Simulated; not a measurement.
# Bi6Na18, r2SCAN: a self-consistent calculation at fixed positions

Program: an electronic-structure code (development build), plane waves with its own PAW datasets. The cell is a slab in vacuum. It was generated, and needn't be a real material.

## Input

Lengths are in Å, energies in eV and positions fractional. Keys for the starting density, mixing and convergence are left out.

```yaml
crystal:
  lattice:
    - [11.264324, 0.0, 0.0]
    - [-1.384982, -5.364579, 0.0]
    - [0.0, 0.0, 29.21780509]
  atoms:
    - { symbol: Bi, position: [0.308489, 0.581404, 0.30506351] }
    - { symbol: Bi, position: [0.482911, 0.061412, 0.4522485] }
    - { symbol: Bi, position: [0.692903, 0.724424, 0.59730817] }
    - { symbol: Bi, position: [0.775899, 0.302897, 0.2909185] }
    - { symbol: Bi, position: [0.015166, 0.999352, 0.42680244] }
    - { symbol: Bi, position: [0.136846, 0.423244, 0.58085267] }
    - { symbol: Na, position: [0.422454, 0.63556, 0.39769478] }
    - { symbol: Na, position: [0.641994, 0.28594, 0.54666392] }
    - { symbol: Na, position: [0.804547, 0.834796, 0.7090815] }
    - { symbol: Na, position: [0.859706, 0.782373, 0.32036518] }
    - { symbol: Na, position: [0.049853, 0.49986, 0.46277962] }
    - { symbol: Na, position: [0.2181, 0.985037, 0.62649988] }
    - { symbol: Na, position: [0.716848, 0.210425, 0.39695334] }
    - { symbol: Na, position: [0.948036, 0.870626, 0.55180698] }
    - { symbol: Na, position: [0.149062, 0.468218, 0.6998146] }
    - { symbol: Na, position: [0.259514, 0.051375, 0.38266945] }
    - { symbol: Na, position: [0.454002, 0.582181, 0.52505967] }
    - { symbol: Na, position: [0.597341, 0.193126, 0.67414419] }
    - { symbol: Na, position: [0.008132, 0.444502, 0.3570895] }
    - { symbol: Na, position: [0.205538, 0.054069, 0.50363062] }
    - { symbol: Na, position: [0.428295, 0.657874, 0.65017104] }
    - { symbol: Na, position: [0.529097, 0.188241, 0.32489287] }
    - { symbol: Na, position: [0.696734, 0.79499, 0.47500301] }
    - { symbol: Na, position: [0.849875, 0.280783, 0.62598635] }
kpoints:
  mp_grid: { grid: [2, 4, 1], shift: [0.5, 0.5, 0.0] }
magnetization:
  spin_polarized: false
scf:
  occupations: { method: fermi_dirac }
  lower_state_search: "off"
hamiltonian:
  pseudopotentials: { kind: paw }
  xc: r2scan
efield:
  axis: 3
  dipole_correction: true
  amplitude: 0.073
basis:
  ecutwfc: 500
```

## Result

- Free energy: -101264.3013 eV per cell, -4219.3459 eV per atom (its zero depends on the PAW datasets)
- Energy extrapolated to zero smearing: -101264.0092 eV per cell
- Valence electrons: 252
- k-points at the start of the run: 4
- Spin: not polarised

Electrons near each atom are the smooth valence density's integral over a sphere (radii in Å: Bi 1.40, Na 1.40). The spheres may overlap, only waves up to 11 Å⁻¹ are summed, and the values aren't ionic charges.

| Atom | Electrons |
|---|---|
| Bi 1 | 12.77 |
| Bi 2 | 12.95 |
| Bi 3 | 12.95 |
| Bi 4 | 12.90 |
| Bi 5 | 12.94 |
| Bi 6 | 12.88 |
| Na 7 | 8.34 |
| Na 8 | 8.30 |
| Na 9 | 8.15 |
| Na 10 | 8.29 |
| Na 11 | 8.29 |
| Na 12 | 8.23 |
| Na 13 | 8.27 |
| Na 14 | 8.22 |
| Na 15 | 8.15 |
| Na 16 | 8.26 |
| Na 17 | 8.20 |
| Na 18 | 8.19 |
| Na 19 | 8.24 |
| Na 20 | 8.25 |
| Na 21 | 8.20 |
| Na 22 | 8.25 |
| Na 23 | 8.21 |
| Na 24 | 8.22 |

Long-wave Fourier components of the smooth valence density, as its integral over the cell times exp(-iG·r), in electrons:

| h k l | d, Å | Re | Im |
|---|---|---|---|
| 0 0 1 | 29.218 | -175 | -14.9 |
| 0 0 2 | 14.609 | 27.5 | 8.97 |
| 1 0 0 | 10.907 | -0.61 | 9.15 |
| 1 0 1 | 10.218 | -0.82 | 1.18 |
| 1 0 -1 | 10.218 | 2.23 | -3.24 |
| 0 0 3 | 9.739 | 50.6 | 7.87 |
| 1 0 2 | 8.740 | 6.73 | -10.9 |
| 1 0 -2 | 8.740 | -6.99 | -9.75 |
| 0 0 4 | 7.304 | -26.9 | -10.3 |
| 1 0 3 | 7.264 | -12.0 | 6.51 |
| 1 0 -3 | 7.264 | 11.0 | 7.55 |
| 1 0 4 | 6.069 | 5.57 | 0.69 |
| 1 0 -4 | 6.069 | -11.8 | 9.54 |
| 0 0 5 | 5.844 | -14.4 | -5.55 |

This state isn't known to be the ground state.
